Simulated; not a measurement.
# Sr3In2Br2O5, a composed functional: a self-consistent calculation at fixed positions

Program: an electronic-structure code (development build), plane waves with its own PAW datasets. The cell is a known structure type with other elements put in, then strained and with its atoms displaced. It was generated, and needn't be a real material.

## Input

Lengths are in Å, energies in eV and positions fractional. Keys for the starting density, mixing and convergence are left out.

```yaml
crystal:
  lattice:
    - [-0.05414, 4.24262, -0.1232]
    - [4.169281, -0.05414, 0.038644]
    - [1.94015, 2.468581, -12.531772]
  atoms:
    - { symbol: Sr, position: [0.527368, 0.48575, 0.000938] }
    - { symbol: Sr, position: [0.317627, 0.325874, 0.30597] }
    - { symbol: Sr, position: [0.673324, 0.66935, 0.693376] }
    - { symbol: In, position: [0.044831, 0.025982, 0.846978] }
    - { symbol: In, position: [0.903589, 0.921162, 0.163872] }
    - { symbol: Br, position: [0.182817, 0.164737, 0.580197] }
    - { symbol: Br, position: [0.812155, 0.789234, 0.428346] }
    - { symbol: O, position: [0.588256, 0.124232, 0.829362] }
    - { symbol: O, position: [0.092327, 0.604755, 0.815281] }
    - { symbol: O, position: [0.362513, 0.905251, 0.186813] }
    - { symbol: O, position: [0.906388, 0.386964, 0.183952] }
    - { symbol: O, position: [0.001649, 0.992146, 0.014251] }
kpoints:
  mp_grid: { grid: [4, 5, 2], shift: [0.5, 0.5, 0.5] }
magnetization:
  spin_polarized: false
scf:
  occupations: { method: fermi_dirac }
  lower_state_search: "off"
hamiltonian:
  pseudopotentials: { kind: paw }
  xc: { exchange: { rpw86: 0.85, slater: 0.15 }, correlation: lda }
basis:
  ecutwfc: 420
```

## Result

- Free energy: -30686.3210 eV per cell, -2557.1934 eV per atom (its zero depends on the PAW datasets)
- Energy extrapolated to zero smearing: -30686.3210 eV per cell
- Valence electrons: 100
- k-points at the start of the run: 20
- Spin: not polarised

Electrons near each atom are the smooth valence density's integral over a sphere (radii in Å: Sr 1.40, In 1.40, Br 1.40, O 0.95). The spheres may overlap, only waves up to 11 Å⁻¹ are summed, and the values aren't ionic charges.

| Atom | Electrons |
|---|---|
| Sr 1 | 7.93 |
| Sr 2 | 8.06 |
| Sr 3 | 8.04 |
| In 4 | 11.95 |
| In 5 | 12.12 |
| Br 6 | 6.17 |
| Br 7 | 6.16 |
| O 8 | 5.69 |
| O 9 | 5.77 |
| O 10 | 5.72 |
| O 11 | 5.73 |
| O 12 | 5.79 |

Long-wave Fourier components of the smooth valence density, as its integral over the cell times exp(-iG·r), in electrons:

| h k l | d, Å | Re | Im |
|---|---|---|---|
| 0 0 1 | 12.472 | 20.4 | -1.03 |
| 0 0 2 | 6.236 | -15.8 | -0.24 |
| 1 0 1 | 4.217 | 6.05 | 1.40 |
| 0 0 3 | 4.157 | -17.7 | 2.06 |
| 1 0 0 | 4.136 | 14.8 | 2.42 |
| 0 1 0 | 4.122 | 13.9 | 2.05 |
| 0 1 1 | 4.099 | 6.19 | -0.54 |
| 1 0 2 | 3.867 | 4.25 | 0.64 |
| 0 1 -1 | 3.752 | 9.32 | 0.24 |
| 0 1 2 | 3.700 | 5.08 | -1.48 |
| 1 0 -1 | 3.688 | 7.83 | 2.36 |
| 1 0 3 | 3.327 | -7.92 | -1.68 |
| 0 1 -2 | 3.226 | -6.50 | -0.55 |
| 0 1 3 | 3.171 | -7.59 | 0.46 |

This state isn't known to be the ground state.
